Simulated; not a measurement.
# Tl8Au2C2, r2SCAN with spin-orbit coupling: a self-consistent calculation at fixed positions

Program: an electronic-structure code (development build), plane waves with its own PAW datasets. The cell is a known structure type with other elements put in, at an estimated volume. It was generated, and needn't be a real material.

## Input

Lengths are in Å, energies in eV and positions fractional. Keys for the starting density, mixing and convergence are left out.

```yaml
crystal:
  lattice:
    - [6.210563, 0.0, 0.0]
    - [1.363794, 7.210769, 0.0]
    - [0.357442, 1.704463, 8.320068]
  atoms:
    - { symbol: Tl, position: [0.4193, 0.2515, 0.3655] }
    - { symbol: Tl, position: [0.5807, 0.7485, 0.6345] }
    - { symbol: Tl, position: [0.0459, 0.024, 0.7058] }
    - { symbol: Tl, position: [0.9541, 0.976, 0.2942] }
    - { symbol: Tl, position: [0.1641, 0.5255, 0.668] }
    - { symbol: Tl, position: [0.8359, 0.4745, 0.332] }
    - { symbol: Au, position: [0.0, 0.0, 0.0] }
    - { symbol: Au, position: [0.5, 0.5, 0.5] }
    - { symbol: Tl, position: [0.7172, 0.2905, 0.985] }
    - { symbol: Tl, position: [0.2828, 0.7095, 0.015] }
    - { symbol: C, position: [0.7331, 0.2487, 0.2456] }
    - { symbol: C, position: [0.2669, 0.7513, 0.7544] }
kpoints:
  mp_grid: { grid: [3, 3, 2], shift: [0.5, 0.0, 0.5] }
magnetization:
  noncollinear: true
  spin_orbit: true
scf:
  occupations: { method: fermi_dirac }
hamiltonian:
  pseudopotentials: { kind: paw_fr }
  xc: r2scan
basis:
  ecutwfc: 500
```

## Result

- Free energy: -118171.1875 eV per cell, -9847.5990 eV per atom (its zero depends on the PAW datasets)
- Energy extrapolated to zero smearing: -118171.0785 eV per cell
- Valence electrons: 150
- k-points at the start of the run: 9
- Spin: spinor wavefunctions, with every site's spin moment under 0.01 μB

Electrons near each atom are the smooth valence density's integral over a sphere (radii in Å: Tl 1.40, Au 1.40, C 1.06). The spheres may overlap, only waves up to 11 Å⁻¹ are summed, and the values aren't ionic charges.

| Atom | Electrons |
|---|---|
| Tl 1 | 11.49 |
| Tl 2 | 11.49 |
| Tl 3 | 11.46 |
| Tl 4 | 11.46 |
| Tl 5 | 11.48 |
| Tl 6 | 11.48 |
| Au 7 | 18.28 |
| Au 8 | 18.29 |
| Tl 9 | 11.48 |
| Tl 10 | 11.48 |
| C 11 | 3.76 |
| C 12 | 3.76 |

Long-wave Fourier components of the smooth valence density, as its integral over the cell times exp(-iG·r), in electrons:

| h k l | d, Å | Re | Im |
|---|---|---|---|
| 0 0 1 | 8.320 | -10.2 | 0.00 |
| 0 1 0 | 7.064 | -5.88 | 0.00 |
| 1 0 0 | 6.102 | 7.95 | 0.00 |
| 0 1 1 | 6.013 | 11.7 | 0.00 |
| 1 1 0 | 5.097 | 60.0 | 0.00 |
| 1 0 1 | 4.930 | 46.2 | 0.00 |
| 0 1 -1 | 4.920 | 50.3 | 0.00 |
| 1 0 -1 | 4.911 | 10.8 | 0.00 |
| 1 1 1 | 4.666 | 30.5 | 0.00 |
| 1 -1 0 | 4.252 | 22.4 | 0.00 |
| 0 0 2 | 4.160 | 13.8 | 0.00 |
| 1 1 -1 | 4.085 | 17.3 | 0.00 |
| 1 -1 -1 | 3.982 | -0.13 | 0.00 |
| 0 1 2 | 3.948 | 11.2 | 0.00 |

This state isn't known to be the ground state.
